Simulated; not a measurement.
# Th4Te2N4, PBE: a self-consistent calculation at fixed positions

Program: an electronic-structure code (development build), plane waves with its own PAW datasets. The cell is strained, with displaced atoms. It was generated, and needn't be a real material.

## Input

Lengths are in Å, energies in eV and positions fractional. Keys for the starting density, mixing and convergence are left out.

```yaml
crystal:
  lattice:
    - [-2.083282, 2.079873, 6.618359]
    - [4.165461, 0.001787, -0.000909]
    - [0.003574, 8.322022, 0.000329]
  atoms:
    - { symbol: Th, position: [0.6971, 0.33131, 0.327527] }
    - { symbol: Th, position: [0.689227, 0.340223, 0.823897] }
    - { symbol: Th, position: [0.319179, 0.655161, 0.168421] }
    - { symbol: Th, position: [0.30579, 0.660814, 0.672815] }
    - { symbol: Te, position: [0.9906, 0.992047, 0.9964] }
    - { symbol: Te, position: [0.004538, 0.003023, 0.499627] }
    - { symbol: "N", position: [0.506617, 0.768861, 0.889347] }
    - { symbol: "N", position: [0.491248, 0.731469, 0.394212] }
    - { symbol: "N", position: [0.49122, 0.260112, 0.63786] }
    - { symbol: "N", position: [0.500724, 0.238162, 0.12839] }
kpoints:
  mp_grid: { grid: [3, 5, 3], shift: [0.5, 0.5, 0.5] }
magnetization:
  spin_polarized: false
scf:
  occupations: { method: fermi_dirac }
  lower_state_search: "off"
hamiltonian:
  pseudopotentials: { kind: paw }
  xc: pbe
basis:
  ecutwfc: 420
```

## Result

- Free energy: -68447.4191 eV per cell, -6844.7419 eV per atom (its zero depends on the PAW datasets)
- Energy extrapolated to zero smearing: -68447.4189 eV per cell
- Valence electrons: 100
- k-points at the start of the run: 23
- Spin: not polarised

Electrons near each atom are the smooth valence density's integral over a sphere (radii in Å: Th 1.40, Te 1.40, N 1.02). The spheres may overlap, only waves up to 11 Å⁻¹ are summed, and the values aren't ionic charges.

| Atom | Electrons |
|---|---|
| Th 1 | 8.51 |
| Th 2 | 8.61 |
| Th 3 | 8.62 |
| Th 4 | 8.61 |
| Te 5 | 14.17 |
| Te 6 | 14.18 |
| N 7 | 4.90 |
| N 8 | 4.86 |
| N 9 | 4.87 |
| N 10 | 4.87 |

Long-wave Fourier components of the smooth valence density, as its integral over the cell times exp(-iG·r), in electrons:

| h k l | d, Å | Re | Im |
|---|---|---|---|
| 0 0 1 | 7.939 | 0.17 | 0.86 |
| 1 0 0 | 6.618 | -4.42 | 0.36 |
| 1 0 1 | 6.054 | -0.39 | 1.61 |
| 1 0 -1 | 4.467 | -0.75 | 1.28 |
| 1 -1 0 | 3.974 | 9.14 | 0.57 |
| 0 1 0 | 3.973 | 10.7 | 0.09 |
| 1 0 2 | 3.970 | 8.65 | 1.04 |
| 0 0 2 | 3.969 | 10.7 | 0.12 |
| 0 1 1 | 3.690 | 0.71 | 0.96 |
| 1 -1 1 | 3.688 | 0.17 | 0.43 |
| 2 0 1 | 3.443 | 1.41 | 1.32 |
| 1 -1 -1 | 3.433 | -1.17 | -0.18 |
| 0 1 -1 | 3.430 | 1.01 | 0.44 |
| 2 0 0 | 3.309 | 22.1 | 1.60 |

This state isn't known to be the ground state.
